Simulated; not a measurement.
# Sr2Si2Br2, HSE06: a self-consistent calculation at fixed positions

Program: an electronic-structure code (development build), plane waves with its own PAW datasets. The cell is a known structure type with other elements put in, at an estimated volume. It was generated, and needn't be a real material.

## Input

Lengths are in Å, energies in eV and positions fractional. Keys for the starting density, mixing and convergence are left out.

```yaml
crystal:
  lattice:
    - [4.472312, 0.0, 0.0]
    - [0.0, 4.472312, 0.0]
    - [0.0, 0.0, 7.664118]
  atoms:
    - { symbol: Sr, position: [0.0, 0.5, 0.155] }
    - { symbol: Sr, position: [0.5, 0.0, 0.845] }
    - { symbol: Si, position: [0.0, 0.0, 0.0] }
    - { symbol: Si, position: [0.5, 0.5, 0.0] }
    - { symbol: Br, position: [0.0, 0.5, 0.68] }
    - { symbol: Br, position: [0.5, 0.0, 0.32] }
kpoints:
  mp_grid: { grid: [3, 3, 1], shift: [0, 0, 0] }
magnetization:
  spin_polarized: false
scf:
  occupations: { method: fermi_dirac }
hamiltonian:
  pseudopotentials: { kind: paw }
  xc: hse06
basis:
  ecutwfc: 420
```

## Result

The hybrid ran on the mesh above. Its free energy and density were then corrected to a 4×4×3 mesh, by adding the change that a PBE run showed between the two meshes.

- Free energy: -13932.3165 eV per cell, -2322.0528 eV per atom (its zero depends on the PAW datasets)
- Valence electrons: 42
- k-points at the start of the run: 3
- Spin: not polarised

Electrons near each atom are the smooth valence density's integral over a sphere (radii in Å: Sr 1.40, Si 1.40, Br 1.40). The spheres may overlap, only waves up to 11 Å⁻¹ are summed, and the values aren't ionic charges.

| Atom | Electrons |
|---|---|
| Sr 1 | 8.52 |
| Sr 2 | 8.52 |
| Si 3 | 3.45 |
| Si 4 | 3.45 |
| Br 5 | 6.03 |
| Br 6 | 6.03 |

Long-wave Fourier components of the smooth valence density, as its integral over the cell times exp(-iG·r), in electrons:

| h k l | d, Å | Re | Im |
|---|---|---|---|
| 0 0 1 | 7.664 | 11.2 | 0.00 |
| 0 1 1 | 3.863 | 0.00 | 2.38 |
| 0 1 -1 | 3.863 | 0.00 | -2.38 |
| 1 0 1 | 3.863 | 0.00 | -2.38 |
| 1 0 -1 | 3.863 | 0.00 | 2.38 |
| 0 0 2 | 3.832 | -5.49 | 0.00 |
| 1 1 0 | 3.162 | -13.7 | 0.00 |
| 1 -1 0 | 3.162 | -13.7 | 0.00 |
| 1 1 1 | 2.923 | -0.90 | 0.00 |
| 1 1 -1 | 2.923 | -0.90 | 0.00 |
| 1 -1 1 | 2.923 | -0.90 | 0.00 |
| 1 -1 -1 | 2.923 | -0.90 | 0.00 |
| 0 1 2 | 2.910 | 0.00 | 12.6 |
| 0 1 -2 | 2.910 | 0.00 | -12.6 |

This state isn't known to be the ground state.
